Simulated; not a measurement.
# Ca2Au2Bi2, LDA: a self-consistent calculation at fixed positions

Program: an electronic-structure code (development build), plane waves with its own PAW datasets. The cell is a known structure type with other elements put in, at an estimated volume. It was generated, and needn't be a real material.

## Input

Lengths are in Å, energies in eV and positions fractional. Keys for the starting density, mixing and convergence are left out.

```yaml
crystal:
  lattice:
    - [2.361866, 4.09087, 0.0]
    - [-2.361866, 4.09087, 0.0]
    - [0.0, 0.0, 8.548034]
  atoms:
    - { symbol: Ca, position: [0.3333, 0.3334, 0.25] }
    - { symbol: Ca, position: [0.6666, 0.6667, 0.75] }
    - { symbol: Au, position: [0.0, 0.0, 0.0] }
    - { symbol: Au, position: [0.0, 0.0, 0.5] }
    - { symbol: Bi, position: [0.3333, 0.3334, 0.75] }
    - { symbol: Bi, position: [0.6666, 0.6667, 0.25] }
kpoints:
  mp_grid: { grid: [5, 5, 2], shift: [0.0, 0.0, 0.5] }
magnetization:
  spin_polarized: false
scf:
  occupations: { method: fermi_dirac }
  lower_state_search: "off"
hamiltonian:
  pseudopotentials: { kind: paw }
  xc: lda
basis:
  ecutwfc: 420
```

## Result

- Free energy: -53446.2679 eV per cell, -8907.7113 eV per atom (its zero depends on the PAW datasets)
- Energy extrapolated to zero smearing: -53446.2150 eV per cell
- Valence electrons: 88
- k-points at the start of the run: 9
- Spin: not polarised

Electrons near each atom are the smooth valence density's integral over a sphere (radii in Å: Ca 1.40, Au 1.40, Bi 1.40). The spheres may overlap, only waves up to 11 Å⁻¹ are summed, and the values aren't ionic charges.

| Atom | Electrons |
|---|---|
| Ca 1 | 8.69 |
| Ca 2 | 8.69 |
| Au 3 | 17.65 |
| Au 4 | 17.65 |
| Bi 5 | 13.01 |
| Bi 6 | 13.01 |

Long-wave Fourier components of the smooth valence density, as the integral over the cell of the density times exp(-iG·r), in electrons:

| h k l | d, Å | Re | Im |
|---|---|---|---|
| 0 0 2 | 4.274 | -6.11 | 0.00 |
| 0 1 0 | 4.091 | 11.8 | 0.01 |
| 1 0 0 | 4.091 | 11.8 | -0.01 |
| 1 1 0 | 4.091 | 11.8 | 0.00 |
| 0 1 1 | 3.690 | 5.34 | 0.00 |
| 0 1 -1 | 3.690 | -5.34 | 0.00 |
| 1 0 1 | 3.690 | 5.34 | 0.00 |
| 1 0 -1 | 3.690 | -5.34 | 0.00 |
| 1 1 1 | 3.690 | -5.35 | 0.00 |
| 1 1 -1 | 3.690 | 5.35 | 0.00 |
| 0 1 2 | 2.955 | 36.4 | 0.00 |
| 0 1 -2 | 2.955 | 36.4 | 0.00 |
| 1 0 2 | 2.955 | 36.4 | 0.00 |
| 1 0 -2 | 2.955 | 36.4 | 0.00 |

This state isn't known to be the ground state.
